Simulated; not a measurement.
# Ga4Ti2Er, PBE: a self-consistent calculation at fixed positions

Program: an electronic-structure code (development build), plane waves with its own PAW datasets. The cell is strained, with displaced atoms. It was generated, and needn't be a real material.

## Input

Lengths are in Å, energies in eV and positions fractional. Keys for the starting density, mixing and convergence are left out.

```yaml
crystal:
  lattice:
    - [-0.037842, -0.042041, 5.340572]
    - [3.082181, -3.187073, 2.67286]
    - [3.351176, 3.418225, -2.719252]
  atoms:
    - { symbol: Ga, position: [0.297142, 0.991912, 0.586039] }
    - { symbol: Ga, position: [0.297603, 0.399472, 0.013898] }
    - { symbol: Ga, position: [0.710061, 0.024908, 0.417316] }
    - { symbol: Ga, position: [0.712669, 0.594437, 0.995667] }
    - { symbol: Ti, position: [0.737322, 0.509611, 0.513204] }
    - { symbol: Ti, position: [0.25326, 0.50546, 0.487938] }
    - { symbol: Er, position: [0.017928, 0.972853, 0.986746] }
kpoints:
  mp_grid: { grid: [5, 4, 4], shift: [0.0, 0.0, 0.5] }
magnetization:
  spin_polarized: false
scf:
  occupations: { method: fermi_dirac }
  lower_state_search: "off"
hamiltonian:
  pseudopotentials: { kind: paw }
  xc: pbe
basis:
  ecutwfc: 420
```

## Result

- Free energy: -32219.6718 eV per cell, -4602.8103 eV per atom (its zero depends on the PAW datasets)
- Energy extrapolated to zero smearing: -32219.3395 eV per cell
- Valence electrons: 98
- k-points at the start of the run: 40
- Spin: not polarised

Electrons near each atom are the smooth valence density's integral over a sphere (radii in Å: Ga 1.40, Ti 1.40, Er 1.40). The spheres may overlap, only waves up to 11 Å⁻¹ are summed, and the values aren't ionic charges.

| Atom | Electrons |
|---|---|
| Ga 1 | 12.45 |
| Ga 2 | 12.41 |
| Ga 3 | 12.49 |
| Ga 4 | 12.34 |
| Ti 5 | 11.19 |
| Ti 6 | 11.20 |
| Er 7 | 20.24 |

Long-wave Fourier components of the smooth valence density, as its integral over the cell times exp(-iG·r), in electrons:

| h k l | d, Å | Re | Im |
|---|---|---|---|
| 0 0 1 | 4.757 | 1.81 | 1.13 |
| 0 1 0 | 4.431 | 2.52 | 2.45 |
| 1 1 -1 | 4.169 | -0.51 | -0.06 |
| 1 0 -1 | 4.133 | 9.63 | -3.23 |
| 1 0 0 | 4.109 | 5.03 | -1.67 |
| 1 1 0 | 4.079 | 7.24 | 1.35 |
| 0 1 -1 | 3.275 | 0.59 | 0.57 |
| 0 1 1 | 3.210 | -3.17 | 4.31 |
| 2 1 -1 | 2.670 | 34.3 | -3.81 |
| 1 1 -2 | 2.642 | 21.4 | -2.53 |
| 1 0 -2 | 2.615 | 19.2 | -3.82 |
| 1 0 1 | 2.597 | 19.4 | -0.47 |
| 1 1 1 | 2.573 | 19.3 | 1.11 |
| 1 2 -1 | 2.513 | 20.4 | 3.12 |

This state isn't known to be the ground state.
